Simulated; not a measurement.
# Tl2HgSnC4, a composed functional: a self-consistent calculation at fixed positions

Program: an electronic-structure code (development build), plane waves with its own PAW datasets. The cell is a known structure type with other elements put in, at an estimated volume. It was generated, and needn't be a real material.

## Input

Lengths are in Å, energies in eV and positions fractional. Keys for the starting density, mixing and convergence are left out.

```yaml
crystal:
  lattice:
    - [-3.542633, 3.542633, 3.034723]
    - [3.542633, -3.542633, 3.034723]
    - [3.542633, 3.542633, -3.034723]
  atoms:
    - { symbol: Tl, position: [0.5, 0.0, 0.5] }
    - { symbol: Tl, position: [0.0, 0.5, 0.5] }
    - { symbol: Hg, position: [0.5, 0.5, 0.0] }
    - { symbol: Sn, position: [0.0, 0.0, 0.0] }
    - { symbol: C, position: [0.42166, 0.42166, 0.36418] }
    - { symbol: C, position: [0.57834, 0.94252, 0.0] }
    - { symbol: C, position: [0.05748, 0.05748, 0.63582] }
    - { symbol: C, position: [0.94252, 0.57834, 0.0] }
kpoints:
  mp_grid: { grid: [4, 4, 4], shift: [0.0, 0.0, 0.0] }
magnetization:
  spin_polarized: false
scf:
  occupations: { method: tetrahedron }
  lower_state_search: "off"
hamiltonian:
  pseudopotentials: { kind: paw }
  xc: { exchange: pbe, correlation: vwn5 }
basis:
  ecutwfc: 420
```

## Result

- Free energy: -44077.9684 eV per cell, -5509.7461 eV per atom (its zero depends on the PAW datasets)
- Valence electrons: 76
- k-points at the start of the run: 13
- Spin: not polarised

Electrons near each atom are the smooth valence density's integral over a sphere (radii in Å: Tl 1.40, Hg 1.40, Sn 1.40, C 1.06). The spheres may overlap, only waves up to 11 Å⁻¹ are summed, and the values aren't ionic charges.

| Atom | Electrons |
|---|---|
| Tl 1 | 11.21 |
| Tl 2 | 11.21 |
| Hg 3 | 18.62 |
| Sn 4 | 12.32 |
| C 5 | 3.26 |
| C 6 | 3.26 |
| C 7 | 3.26 |
| C 8 | 3.26 |

Long-wave Fourier components of the smooth valence density, as its integral over the cell times exp(-iG·r), in electrons:

| h k l | d, Å | Re | Im |
|---|---|---|---|
| 0 0 1 | 5.010 | 9.83 | 0.00 |
| 1 -1 0 | 5.010 | 9.83 | 0.00 |
| 0 1 0 | 4.609 | -5.01 | 0.00 |
| 0 1 -1 | 4.609 | -5.01 | 0.00 |
| 1 0 0 | 4.609 | -5.01 | 0.00 |
| 1 0 -1 | 4.609 | -5.01 | 0.00 |
| 1 -1 1 | 3.543 | 32.2 | 0.00 |
| 1 -1 -1 | 3.543 | 32.2 | 0.00 |
| 1 1 -1 | 3.035 | 25.7 | 0.00 |
| 0 1 1 | 2.809 | -4.25 | 5.76 |
| 0 1 -2 | 2.809 | -4.25 | 5.76 |
| 1 0 1 | 2.809 | -4.25 | 5.76 |
| 1 0 -2 | 2.809 | -4.25 | 5.76 |
| 1 -2 0 | 2.809 | -4.25 | 5.76 |

This state isn't known to be the ground state.
